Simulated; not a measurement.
# Cu2O2, r2SCAN: a self-consistent calculation at fixed positions

Program: an electronic-structure code (development build), plane waves with its own PAW datasets. The cell is a known structure type with other elements put in, at an estimated volume. It was generated, and needn't be a real material.

## Input

Lengths are in Å, energies in eV and positions fractional. Keys for the starting density, mixing and convergence are left out.

```yaml
crystal:
  lattice:
    - [4.26459637, 2.13229818, 2.13229818]
    - [2.13229818, 4.26459637, 2.13229818]
    - [2.13229818, 2.13229818, 4.26459637]
  atoms:
    - { symbol: Cu, position: [0.0, 0.0, 0.0], spin: 1.0 }
    - { symbol: Cu, position: [0.5, 0.5, 0.5], spin: 1.0 }
    - { symbol: O, position: [0.25, 0.25, 0.25] }
    - { symbol: O, position: [0.75, 0.75, 0.75] }
kpoints:
  mp_grid: { grid: [7, 7, 7], shift: [0.0, 0.0, 0.0] }
magnetization:
  spin_polarized: true
scf:
  occupations: { method: fermi_dirac }
hamiltonian:
  pseudopotentials: { kind: paw }
  xc: r2scan
basis:
  ecutwfc: 500
```

## Result

- Free energy: -14396.7741 eV per cell, -3599.1935 eV per atom (its zero depends on the PAW datasets)
- Energy extrapolated to zero smearing: -14396.7430 eV per cell
- Valence electrons: 50
- k-points at the start of the run: 44
- Spin: collinear
- Total spin moment of the cell: about 1.9 μB

Electrons near each atom are the smooth valence density's integral over a sphere (radii in Å: Cu 1.40, O 0.95). The spheres may overlap, only waves up to 11 Å⁻¹ are summed, and the values aren't ionic charges. The spin moments are the program's own, from other spheres that don't overlap.

| Atom | Electrons | Spin moment, μB |
|---|---|---|
| Cu 1 | 18.47 | 0.62 |
| Cu 2 | 18.47 | 0.62 |
| O 3 | 5.64 | 0.35 |
| O 4 | 5.64 | 0.35 |

Long-wave Fourier components of the smooth valence density, as its integral over the cell times exp(-iG·r), in electrons:

| h k l | d, Å | Re | Im |
|---|---|---|---|
| 0 1 1 | 2.462 | 18.6 | 0.00 |
| 1 0 1 | 2.462 | 18.6 | 0.00 |
| 1 1 0 | 2.462 | 18.6 | 0.00 |
| 2 2 2 | 2.462 | 18.6 | 0.00 |
| 1 1 2 | 2.132 | 30.5 | 0.00 |
| 1 2 1 | 2.132 | 30.5 | 0.00 |
| 2 1 1 | 2.132 | 30.5 | 0.00 |
| 1 0 -1 | 1.508 | 21.0 | 0.00 |
| 0 1 -1 | 1.508 | 21.0 | 0.00 |
| 1 -1 0 | 1.508 | 21.0 | 0.00 |
| 2 3 3 | 1.508 | 21.0 | 0.00 |
| 3 3 2 | 1.508 | 21.0 | 0.00 |
| 3 2 3 | 1.508 | 21.0 | 0.00 |
| 0 0 2 | 1.286 | 11.7 | 0.00 |

This state isn't known to be the ground state.
